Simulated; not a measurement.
# RhRbO2, r2SCAN: a self-consistent calculation at fixed positions

Program: an electronic-structure code (development build), plane waves with its own PAW datasets. The cell is a known structure type with other elements put in, then strained and with its atoms displaced. It was generated, and needn't be a real material.

## Input

Lengths are in Å, energies in eV and positions fractional. Keys for the starting density, mixing and convergence are left out.

```yaml
crystal:
  lattice:
    - [3.722262, 0.103033, -0.049047]
    - [-1.771902, 3.132296, 0.028872]
    - [-1.908803, 1.01768, 5.877019]
  atoms:
    - { symbol: Rh, position: [0.94552, 0.906156, 0.007491] }
    - { symbol: Rb, position: [0.531541, 0.584109, 0.484675] }
    - { symbol: O, position: [0.265073, 0.715369, 0.73443] }
    - { symbol: O, position: [0.821935, 0.309587, 0.268316] }
kpoints:
  mp_grid: { grid: [6, 6, 3], shift: [0.0, 0.0, 0.0] }
magnetization:
  spin_polarized: false
scf:
  occupations: { method: gaussian, width: 0.0234 }
  lower_state_search: "off"
hamiltonian:
  pseudopotentials: { kind: paw }
  xc: r2scan
basis:
  ecutwfc: 500
```

## Result

- Free energy: -10824.1622 eV per cell, -2706.0405 eV per atom (its zero depends on the PAW datasets)
- Energy extrapolated to zero smearing: -10824.1622 eV per cell
- Valence electrons: 38
- k-points at the start of the run: 56
- Spin: not polarised

Electrons near each atom are the smooth valence density's integral over a sphere (radii in Å: Rh 1.40, Rb 1.40, O 0.95). The spheres may overlap, only waves up to 11 Å⁻¹ are summed, and the values aren't ionic charges.

| Atom | Electrons |
|---|---|
| Rh 1 | 15.48 |
| Rb 2 | 7.66 |
| O 3 | 5.39 |
| O 4 | 5.45 |

Long-wave Fourier components of the smooth valence density, as its integral over the cell times exp(-iG·r), in electrons:

| h k l | d, Å | Re | Im |
|---|---|---|---|
| 0 0 1 | 5.849 | 6.42 | -1.35 |
| 1 0 0 | 3.221 | 7.57 | 4.22 |
| 0 1 0 | 3.127 | 2.55 | 8.48 |
| 1 0 -1 | 3.103 | 5.46 | 5.25 |
| 1 -1 -1 | 3.098 | 8.31 | -3.54 |
| 0 1 1 | 2.994 | 4.69 | 4.47 |
| 1 -1 0 | 2.929 | 5.43 | 0.42 |
| 0 0 2 | 2.925 | 5.77 | -0.05 |
| 1 0 1 | 2.605 | 19.7 | 0.25 |
| 1 -1 -2 | 2.580 | 19.8 | -2.27 |
| 0 1 -1 | 2.570 | 17.8 | 2.98 |
| 1 0 -2 | 2.426 | 5.35 | 4.77 |
| 0 1 2 | 2.361 | 8.23 | 4.62 |
| 1 -1 1 | 2.310 | 5.39 | -3.45 |

This state isn't known to be the ground state.
